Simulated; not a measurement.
# Bi2O4BrErLuNi5, r2SCAN: a self-consistent calculation at fixed positions

Program: an electronic-structure code (development build), plane waves with its own PAW datasets. The cell is a stack of two films. It was generated, and needn't be a real material.

## Input

Lengths are in Å, energies in eV and positions fractional. Keys for the starting density, mixing and convergence are left out.

```yaml
crystal:
  lattice:
    - [3.958065, -0.002866, -0.008697]
    - [-0.003183, 4.379747, -0.049535]
    - [-0.029608, -0.151858, 14.168726]
  atoms:
    - { symbol: Bi, position: [0.181498, 0.904642, 0.206221] }
    - { symbol: Bi, position: [0.154182, 0.871954, 0.533286] }
    - { symbol: O, position: [0.148109, 0.385458, 0.282452] }
    - { symbol: O, position: [0.682617, 0.876365, 0.282659] }
    - { symbol: O, position: [0.161986, 0.398832, 0.464141] }
    - { symbol: O, position: [0.623413, 0.920498, 0.458635] }
    - { symbol: Br, position: [0.623389, 0.410591, 0.06836] }
    - { symbol: Er, position: [0.67251, 0.406389, 0.36405] }
    - { symbol: Lu, position: [0.60269, 0.782936, 0.684779] }
    - { symbol: Ni, position: [0.140759, 0.281064, 0.678991] }
    - { symbol: Ni, position: [0.116713, 0.077358, 0.858901] }
    - { symbol: Ni, position: [0.109215, 0.588697, 0.860022] }
    - { symbol: Ni, position: [0.602215, 0.799732, 0.914323] }
    - { symbol: Ni, position: [0.595994, 0.303678, 0.800213] }
kpoints:
  mp_grid: { grid: [5, 4, 2], shift: [0.0, 0.0, 0.0] }
magnetization:
  spin_polarized: false
scf:
  occupations: { method: fermi_dirac }
  lower_state_search: standard
hamiltonian:
  pseudopotentials: { kind: paw }
  xc: r2scan
basis:
  ecutwfc: 500
```

## Result

- Free energy: -85955.6616 eV per cell, -6139.6901 eV per atom (its zero depends on the PAW datasets)
- Energy extrapolated to zero smearing: -85955.2813 eV per cell
- Valence electrons: 198
- k-points at the start of the run: 22
- Spin: not polarised

Electrons near each atom are the smooth valence density's integral over a sphere (radii in Å: Bi 1.40, O 0.95, Br 1.40, Er 1.40, Lu 1.40, Ni 1.38). The spheres may overlap, only waves up to 11 Å⁻¹ are summed, and the values aren't ionic charges.

| Atom | Electrons |
|---|---|
| Bi 1 | 12.55 |
| Bi 2 | 12.85 |
| O 3 | 5.66 |
| O 4 | 5.67 |
| O 5 | 5.60 |
| O 6 | 5.61 |
| Br 7 | 6.04 |
| Er 8 | 19.89 |
| Lu 9 | 22.89 |
| Ni 10 | 17.50 |
| Ni 11 | 17.87 |
| Ni 12 | 17.90 |
| Ni 13 | 17.47 |
| Ni 14 | 17.77 |

Long-wave Fourier components of the smooth valence density, as its integral over the cell times exp(-iG·r), in electrons:

| h k l | d, Å | Re | Im |
|---|---|---|---|
| 0 0 1 | 14.166 | -6.22 | 47.4 |
| 0 0 2 | 7.083 | -37.0 | 41.4 |
| 0 0 3 | 4.722 | -8.94 | 11.9 |
| 0 1 0 | 4.379 | -1.11 | 6.44 |
| 0 1 -1 | 4.210 | 6.08 | 1.56 |
| 0 1 1 | 4.158 | 0.69 | 11.4 |
| 1 0 0 | 3.958 | -8.83 | -1.69 |
| 1 0 -1 | 3.816 | -6.99 | -0.34 |
| 1 0 1 | 3.808 | 9.47 | -4.79 |
| 0 1 -2 | 3.762 | -5.82 | 31.5 |
| 0 1 2 | 3.688 | 14.4 | -1.30 |
| 0 0 4 | 3.542 | -28.3 | 14.2 |
| 1 0 -2 | 3.462 | 17.5 | 0.89 |
| 1 0 2 | 3.449 | -10.4 | -2.60 |

This state isn't known to be the ground state.
